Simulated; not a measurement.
# Re2O6, PBE: a self-consistent calculation at fixed positions

Program: an electronic-structure code (development build), plane waves with its own PAW datasets. The cell is a known structure type with other elements put in, at an estimated volume. It was generated, and needn't be a real material.

## Input

Lengths are in Å, energies in eV and positions fractional. Keys for the starting density, mixing and convergence are left out.

```yaml
crystal:
  lattice:
    - [5.16860926, 0.0, 0.0]
    - [0.0, 5.16860926, 0.0]
    - [0.0, 0.0, 3.83500978]
  atoms:
    - { symbol: Re, position: [0.25, 0.25, 0.9336], spin: 2, spin_axis: [0.0, 0.0, 1.0] }
    - { symbol: Re, position: [0.75, 0.75, 0.0664], spin: -2, spin_axis: [0.0, 0.0, 1.0] }
    - { symbol: O, position: [0.0, 0.0, 0.0] }
    - { symbol: O, position: [0.5, 0.0, 0.0] }
    - { symbol: O, position: [0.5, 0.5, 0.0] }
    - { symbol: O, position: [0.0, 0.5, 0.0] }
    - { symbol: O, position: [0.25, 0.25, 0.494] }
    - { symbol: O, position: [0.75, 0.75, 0.506] }
kpoints:
  mp_grid: { grid: [4, 4, 5], shift: [0.0, 0.0, 0.5] }
magnetization:
  noncollinear: true
  spin_orbit: false
scf:
  occupations: { method: methfessel_paxton, width: 0.168 }
hamiltonian:
  pseudopotentials: { kind: paw }
  xc: pbe
basis:
  ecutwfc: 420
```

## Result

- Free energy: -25138.4113 eV per cell, -3142.3014 eV per atom (its zero depends on the PAW datasets)
- Energy extrapolated to zero smearing: -25138.4103 eV per cell
- Valence electrons: 66
- k-points at the start of the run: 18
- Spin: spinor wavefunctions, with every site's spin moment under 0.01 μB

Electrons near each atom are the smooth valence density's integral over a sphere (radii in Å: Re 1.40, O 0.95). The spheres may overlap, only waves up to 11 Å⁻¹ are summed, and the values aren't ionic charges.

| Atom | Electrons |
|---|---|
| Re 1 | 15.48 |
| Re 2 | 15.48 |
| O 3 | 5.88 |
| O 4 | 5.88 |
| O 5 | 5.88 |
| O 6 | 5.88 |
| O 7 | 5.88 |
| O 8 | 5.88 |

Long-wave Fourier components of the smooth valence density, as the integral over the cell of the density times exp(-iG·r), in electrons:

| h k l | d, Å | Re | Im |
|---|---|---|---|
| 0 0 1 | 3.835 | 28.0 | 0.00 |
| 1 1 0 | 3.655 | -28.7 | 0.00 |
| 1 -1 0 | 3.655 | 28.7 | 0.00 |
| 0 1 1 | 3.080 | 6.36 | 0.00 |
| 0 1 -1 | 3.080 | -6.36 | 0.00 |
| 1 0 1 | 3.080 | 6.36 | 0.00 |
| 1 0 -1 | 3.080 | -6.36 | 0.00 |
| 1 1 1 | 2.646 | -4.54 | 0.00 |
| 1 1 -1 | 2.646 | -4.54 | 0.00 |
| 1 -1 1 | 2.646 | 4.54 | 0.00 |
| 1 -1 -1 | 2.646 | 4.54 | 0.00 |
| 0 2 0 | 2.584 | -5.41 | 0.00 |
| 2 0 0 | 2.584 | -5.41 | 0.00 |
| 0 2 1 | 2.143 | 10.4 | 0.00 |

This state isn't known to be the ground state.
